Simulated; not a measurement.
# TmHg, revPBE: a self-consistent calculation at fixed positions

Program: an electronic-structure code (development build), plane waves with its own PAW datasets. The cell matches entry 1523867 of the Crystallography Open Database, at 0.971 times its volume per atom.

## Input

Lengths are in Å, energies in eV and positions fractional. Keys for the starting density, mixing and convergence are left out.

```yaml
crystal:
  lattice:
    - [3.596354, 0.0, 0.0]
    - [0.0, 3.596354, 0.0]
    - [0.0, 0.0, 3.596354]
  atoms:
    - { symbol: Tm, position: [0.5, 0.5, 0.5] }
    - { symbol: Hg, position: [0.0, 0.0, 0.0] }
kpoints:
  mp_grid: { grid: [5, 5, 5], shift: [0.0, 0.0, 0.0] }
magnetization:
  spin_polarized: false
scf:
  occupations: { method: fermi_dirac }
  lower_state_search: "off"
hamiltonian:
  pseudopotentials: { kind: paw }
  xc: revpbe
basis:
  ecutwfc: 420
```

## Result

- Free energy: -26744.6952 eV per cell, -13372.3476 eV per atom (its zero depends on the PAW datasets)
- Energy extrapolated to zero smearing: -26744.5134 eV per cell
- Valence electrons: 43
- k-points at the start of the run: 10
- Spin: not polarised

Electrons near each atom are the smooth valence density's integral over a sphere (radii in Å: Tm 1.40, Hg 1.40). The spheres may overlap, only waves up to 11 Å⁻¹ are summed, and the values aren't ionic charges.

| Atom | Electrons |
|---|---|
| Tm 1 | 20.88 |
| Hg 2 | 18.81 |

Long-wave Fourier components of the smooth valence density, as its integral over the cell times exp(-iG·r), in electrons:

| h k l | d, Å | Re | Im |
|---|---|---|---|
| 0 0 1 | 3.596 | -3.03 | 0.00 |
| 0 1 0 | 3.596 | -3.03 | 0.00 |
| 1 0 0 | 3.596 | -3.03 | 0.00 |
| 0 1 1 | 2.543 | 24.8 | 0.00 |
| 0 1 -1 | 2.543 | 24.8 | 0.00 |
| 1 0 1 | 2.543 | 24.8 | 0.00 |
| 1 0 -1 | 2.543 | 24.8 | 0.00 |
| 1 1 0 | 2.543 | 24.8 | 0.00 |
| 1 -1 0 | 2.543 | 24.8 | 0.00 |
| 1 1 1 | 2.076 | -4.05 | 0.00 |
| 1 1 -1 | 2.076 | -4.05 | 0.00 |
| 1 -1 1 | 2.076 | -4.05 | 0.00 |
| 1 -1 -1 | 2.076 | -4.05 | 0.00 |
| 0 0 2 | 1.798 | 16.8 | 0.00 |

This state isn't known to be the ground state.
